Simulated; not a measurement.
# Si2Ag2Ca, LDA with spin-orbit coupling: a self-consistent calculation at fixed positions

Program: an electronic-structure code (development build), plane waves with its own PAW datasets. The cell is a known structure type with other elements put in, then strained and with its atoms displaced. It was generated, and needn't be a real material.

## Input

Lengths are in Å, energies in eV and positions fractional. Keys for the starting density, mixing and convergence are left out.

```yaml
crystal:
  lattice:
    - [0.104165, 4.380732, 0.056745]
    - [4.25874, 0.104165, 0.184193]
    - [1.961094, 2.174561, -4.97623]
  atoms:
    - { symbol: Si, position: [0.400836, 0.343366, 0.203516] }
    - { symbol: Si, position: [0.585645, 0.679442, 0.705808] }
    - { symbol: Ag, position: [0.736312, 0.22454, 0.537601] }
    - { symbol: Ag, position: [0.32132, 0.793146, 0.477534] }
    - { symbol: Ca, position: [0.928871, 0.95008, 0.043] }
kpoints:
  mp_grid: { grid: [5, 5, 4], shift: [0.5, 0.0, 0.5] }
magnetization:
  noncollinear: true
  spin_orbit: true
scf:
  occupations: { method: cold, width: 0.0205 }
hamiltonian:
  pseudopotentials: { kind: paw_fr }
  xc: lda
basis:
  ecutwfc: 420
```

## Result

- Free energy: -17909.9767 eV per cell, -3581.9953 eV per atom (its zero depends on the PAW datasets)
- Energy extrapolated to zero smearing: -17909.9767 eV per cell
- Valence electrons: 56
- k-points at the start of the run: 50
- Spin: spinor wavefunctions, with every site's spin moment under 0.01 μB

Electrons near each atom are the smooth valence density's integral over a sphere (radii in Å: Si 1.40, Ag 1.40, Ca 1.40). The spheres may overlap, only waves up to 11 Å⁻¹ are summed, and the values aren't ionic charges.

| Atom | Electrons |
|---|---|
| Si 1 | 3.33 |
| Si 2 | 4.27 |
| Ag 3 | 18.41 |
| Ag 4 | 18.61 |
| Ca 5 | 8.51 |

Long-wave Fourier components of the smooth valence density, as its integral over the cell times exp(-iG·r), in electrons:

| h k l | d, Å | Re | Im |
|---|---|---|---|
| 0 0 1 | 5.081 | -24.3 | -0.54 |
| 1 0 0 | 4.053 | -4.91 | 4.34 |
| 0 1 0 | 4.040 | 11.0 | 1.92 |
| 1 0 1 | 3.986 | 6.98 | -0.03 |
| 0 1 1 | 3.802 | 2.78 | -0.28 |
| 1 1 1 | 3.120 | -16.4 | 10.3 |
| 1 -1 0 | 2.978 | -17.5 | 4.15 |
| 0 1 -1 | 2.765 | -3.61 | 2.48 |
| 1 1 0 | 2.758 | 23.9 | -1.32 |
| 1 0 -1 | 2.709 | 14.7 | 1.80 |
| 1 0 2 | 2.649 | 8.26 | -0.46 |
| 1 -1 1 | 2.620 | 26.3 | -4.81 |
| 1 1 2 | 2.569 | 25.5 | -6.12 |
| 0 1 2 | 2.544 | 1.62 | -0.29 |

This state isn't known to be the ground state.
